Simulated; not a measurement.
# S2Pd3NaO6, r2SCAN: a self-consistent calculation at fixed positions

Program: an electronic-structure code (development build), plane waves with its own PAW datasets. The cell is a known structure type with other elements put in, then strained and with its atoms displaced. It was generated, and needn't be a real material.

## Input

Lengths are in Å, energies in eV and positions fractional. Keys for the starting density, mixing and convergence are left out.

```yaml
crystal:
  lattice:
    - [2.716619, 4.701403, 0.000506]
    - [-2.71478, 4.700341, -0.000992]
    - [0.001889, -0.000354, 6.837385]
  atoms:
    - { symbol: S, position: [0.335971, 0.335426, 0.19618] }
    - { symbol: S, position: [0.659124, 0.664597, 0.804219] }
    - { symbol: Pd, position: [0.331836, 0.332542, 0.610092] }
    - { symbol: Pd, position: [0.659271, 0.672864, 0.385806] }
    - { symbol: Na, position: [0.996245, 0.003239, 0.503047] }
    - { symbol: O, position: [0.190774, 0.194484, 0.294811] }
    - { symbol: O, position: [0.607145, 0.193358, 0.289224] }
    - { symbol: O, position: [0.199231, 0.607352, 0.284079] }
    - { symbol: O, position: [0.38119, 0.808001, 0.715616] }
    - { symbol: O, position: [0.799312, 0.808047, 0.714288] }
    - { symbol: O, position: [0.803675, 0.392187, 0.713153] }
    - { symbol: Pd, position: [0.008017, 0.999149, 0.003679] }
kpoints:
  mp_grid: { grid: [4, 4, 3], shift: [0.0, 0.0, 0.5] }
magnetization:
  spin_polarized: false
scf:
  occupations: { method: fermi_dirac }
  lower_state_search: "off"
hamiltonian:
  pseudopotentials: { kind: paw }
  xc: r2scan
basis:
  ecutwfc: 500
```

## Result

- Free energy: -27658.0818 eV per cell, -2304.8401 eV per atom (its zero depends on the PAW datasets)
- Energy extrapolated to zero smearing: -27657.8306 eV per cell
- Valence electrons: 111
- k-points at the start of the run: 26
- Spin: not polarised

Electrons near each atom are the smooth valence density's integral over a sphere (radii in Å: S 1.32, Pd 1.40, Na 1.40, O 0.95). The spheres may overlap, only waves up to 11 Å⁻¹ are summed, and the values aren't ionic charges.

| Atom | Electrons |
|---|---|
| S 1 | 9.42 |
| S 2 | 9.45 |
| Pd 3 | 16.85 |
| Pd 4 | 16.85 |
| Na 5 | 8.44 |
| O 6 | 5.90 |
| O 7 | 6.02 |
| O 8 | 6.04 |
| O 9 | 6.00 |
| O 10 | 5.95 |
| O 11 | 6.02 |
| Pd 12 | 16.75 |

Long-wave Fourier components of the smooth valence density, as its integral over the cell times exp(-iG·r), in electrons:

| h k l | d, Å | Re | Im |
|---|---|---|---|
| 0 0 1 | 6.837 | -21.5 | -0.44 |
| 1 0 0 | 4.704 | 1.90 | -1.26 |
| 0 1 0 | 4.702 | 3.34 | 0.11 |
| 1 1 0 | 4.701 | 3.00 | -0.97 |
| 1 0 1 | 3.876 | 13.7 | 0.08 |
| 0 1 -1 | 3.875 | 17.3 | 0.86 |
| 1 0 -1 | 3.874 | 18.3 | -0.58 |
| 1 1 -1 | 3.874 | 13.7 | -0.51 |
| 1 1 1 | 3.873 | 18.5 | -0.70 |
| 0 1 1 | 3.873 | 13.2 | 0.59 |
| 0 0 2 | 3.419 | -5.91 | -0.16 |
| 1 0 2 | 2.766 | 1.80 | -2.28 |
| 0 1 -2 | 2.766 | 33.9 | -0.66 |
| 1 1 -2 | 2.765 | 0.55 | 0.82 |

This state isn't known to be the ground state.
